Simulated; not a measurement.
# Dy2O6Mn2, PBE: a self-consistent calculation at fixed positions

Program: an electronic-structure code (development build), plane waves with its own PAW datasets. The cell is a known structure type with other elements put in, at an estimated volume. It was generated, and needn't be a real material.

## Input

Lengths are in Å, energies in eV and positions fractional. Keys for the starting density, mixing and convergence are left out.

```yaml
crystal:
  lattice:
    - [2.71710434, 1.56871901, 4.3763809]
    - [-2.71710434, 1.56871901, 4.3763809]
    - [0.0, -3.13743801, 4.3763809]
  atoms:
    - { symbol: Dy, position: [0.25, 0.25, 0.25] }
    - { symbol: Dy, position: [0.75, 0.75, 0.75] }
    - { symbol: O, position: [0.7052, 0.7948, 0.25] }
    - { symbol: O, position: [0.25, 0.7052, 0.7948] }
    - { symbol: O, position: [0.7948, 0.25, 0.7052] }
    - { symbol: O, position: [0.2948, 0.2052, 0.75] }
    - { symbol: O, position: [0.75, 0.2948, 0.2052] }
    - { symbol: O, position: [0.2052, 0.75, 0.2948] }
    - { symbol: Mn, position: [0.0, 0.0, 0.0] }
    - { symbol: Mn, position: [0.5, 0.5, 0.5] }
kpoints:
  mp_grid: { grid: [4, 4, 4], shift: [0.5, 0.5, 0.5] }
magnetization:
  spin_polarized: true
scf:
  occupations: { method: gaussian, width: 0.0183 }
hamiltonian:
  pseudopotentials: { kind: paw }
  xc: pbe
basis:
  ecutwfc: 420
```

## Result

- Free energy: -32422.7849 eV per cell, -3242.2785 eV per atom (its zero depends on the PAW datasets)
- Energy extrapolated to zero smearing: -32422.7830 eV per cell
- Valence electrons: 106
- k-points at the start of the run: 32 (the crystal's symmetry wasn't imposed)
- Spin: collinear
- Total spin moment of the cell: about 16.5 μB

Electrons near each atom are the smooth valence density's integral over a sphere (radii in Å: Dy 1.40, O 0.95, Mn 1.40). The spheres may overlap, only waves up to 11 Å⁻¹ are summed, and the values aren't ionic charges. The spin moments are the program's own, from other spheres that don't overlap.

| Atom | Electrons | Spin moment, μB |
|---|---|---|
| Dy 1 | 17.68 | 4.63 |
| Dy 2 | 17.68 | 4.63 |
| O 3 | 5.72 | 0.06 |
| O 4 | 5.73 | 0.06 |
| O 5 | 5.72 | 0.06 |
| O 6 | 5.72 | 0.06 |
| O 7 | 5.73 | 0.06 |
| O 8 | 5.72 | 0.06 |
| Mn 9 | 15.65 | 2.92 |
| Mn 10 | 15.65 | 2.92 |

Long-wave Fourier components of the smooth valence density, as the integral over the cell of the density times exp(-iG·r), in electrons:

| h k l | d, Å | Re | Im |
|---|---|---|---|
| 1 0 1 | 3.825 | 3.43 | 0.00 |
| 0 1 1 | 3.825 | 3.42 | 0.00 |
| 1 1 0 | 3.825 | 3.43 | 0.00 |
| 1 -1 0 | 2.717 | 33.6 | 0.00 |
| 1 0 -1 | 2.717 | 33.6 | 0.00 |
| 0 1 -1 | 2.717 | 33.6 | 0.00 |
| 2 1 1 | 2.692 | 34.7 | 0.00 |
| 1 2 1 | 2.692 | 34.7 | 0.00 |
| 1 1 2 | 2.692 | 34.7 | 0.00 |
| 2 0 1 | 2.308 | -7.94 | 0.00 |
| 0 2 1 | 2.308 | 7.93 | 0.00 |
| 2 1 0 | 2.308 | 7.94 | 0.00 |
| 1 2 0 | 2.308 | -7.93 | 0.00 |
| 1 0 2 | 2.308 | 7.93 | 0.00 |

This state isn't known to be the ground state. An open f shell has many self-consistent states, and a run often ends in a higher one.
